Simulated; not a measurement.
# Cu4Sn4Hg, r2SCAN: a self-consistent calculation at fixed positions

Program: an electronic-structure code (development build), plane waves with its own PAW datasets. The cell is a crystal's, with a point defect. It was generated, and needn't be a real material.

## Input

Lengths are in Å, energies in eV and positions fractional. Keys for the starting density, mixing and convergence are left out.

```yaml
crystal:
  lattice:
    - [4.432506, 0.027792, -5.420305]
    - [-2.211204, 3.870522, -0.015669]
    - [4.434189, -0.01516, 5.421692]
  atoms:
    - { symbol: Cu, position: [0.002599, 0.977495, 0.971328] }
    - { symbol: Cu, position: [0.580453, 0.024252, 0.518266] }
    - { symbol: Cu, position: [0.257806, 0.051593, 0.777882] }
    - { symbol: Cu, position: [0.756949, 0.030138, 0.284394] }
    - { symbol: Sn, position: [0.08676, 0.680084, 0.271448] }
    - { symbol: Sn, position: [0.569865, 0.729637, 0.789464] }
    - { symbol: Sn, position: [0.454303, 0.34153, 0.227697] }
    - { symbol: Sn, position: [0.912462, 0.322674, 0.706633] }
    - { symbol: Hg, position: [0.421823, 0.77058, 0.080019] }
kpoints:
  mp_grid: { grid: [3, 5, 3], shift: [0.5, 0.5, 0.0] }
magnetization:
  spin_polarized: false
scf:
  occupations: { method: fermi_dirac, width: 0.0235 }
  lower_state_search: "off"
hamiltonian:
  pseudopotentials: { kind: paw }
  xc: r2scan
basis:
  ecutwfc: 500
```

## Result

- Free energy: -64500.2060 eV per cell, -7166.6896 eV per atom (its zero depends on the PAW datasets)
- Energy extrapolated to zero smearing: -64500.2022 eV per cell
- Valence electrons: 152
- k-points at the start of the run: 23
- Spin: not polarised

Electrons near each atom are the smooth valence density's integral over a sphere (radii in Å: Cu 1.40, Sn 1.40, Hg 1.40). The spheres may overlap, only waves up to 11 Å⁻¹ are summed, and the values aren't ionic charges.

| Atom | Electrons |
|---|---|
| Cu 1 | 18.49 |
| Cu 2 | 18.97 |
| Cu 3 | 18.33 |
| Cu 4 | 18.90 |
| Sn 5 | 12.14 |
| Sn 6 | 12.36 |
| Sn 7 | 12.55 |
| Sn 8 | 12.42 |
| Hg 9 | 19.33 |

Long-wave Fourier components of the smooth valence density, as its integral over the cell times exp(-iG·r), in electrons:

| h k l | d, Å | Re | Im |
|---|---|---|---|
| 1 0 0 | 6.291 | -15.3 | 1.75 |
| 0 0 1 | 6.270 | 14.4 | -3.70 |
| 1 0 -1 | 5.421 | 1.08 | -30.0 |
| 0 1 -1 | 4.133 | -7.41 | 12.8 |
| 1 -1 0 | 4.112 | -9.85 | 17.7 |
| 0 1 0 | 3.874 | 49.6 | 7.95 |
| 1 0 1 | 3.853 | 21.6 | -13.8 |
| 1 -1 1 | 3.843 | 41.5 | 6.52 |
| 2 0 -1 | 3.276 | 12.1 | 22.1 |
| 1 0 -2 | 3.267 | 0.09 | -11.4 |
| 1 1 -1 | 3.163 | -25.1 | -8.57 |
| 2 0 0 | 3.146 | 20.5 | -1.53 |
| 0 1 -2 | 3.141 | 14.0 | -0.92 |
| 1 -1 -1 | 3.140 | 15.7 | -12.4 |

This state isn't known to be the ground state.
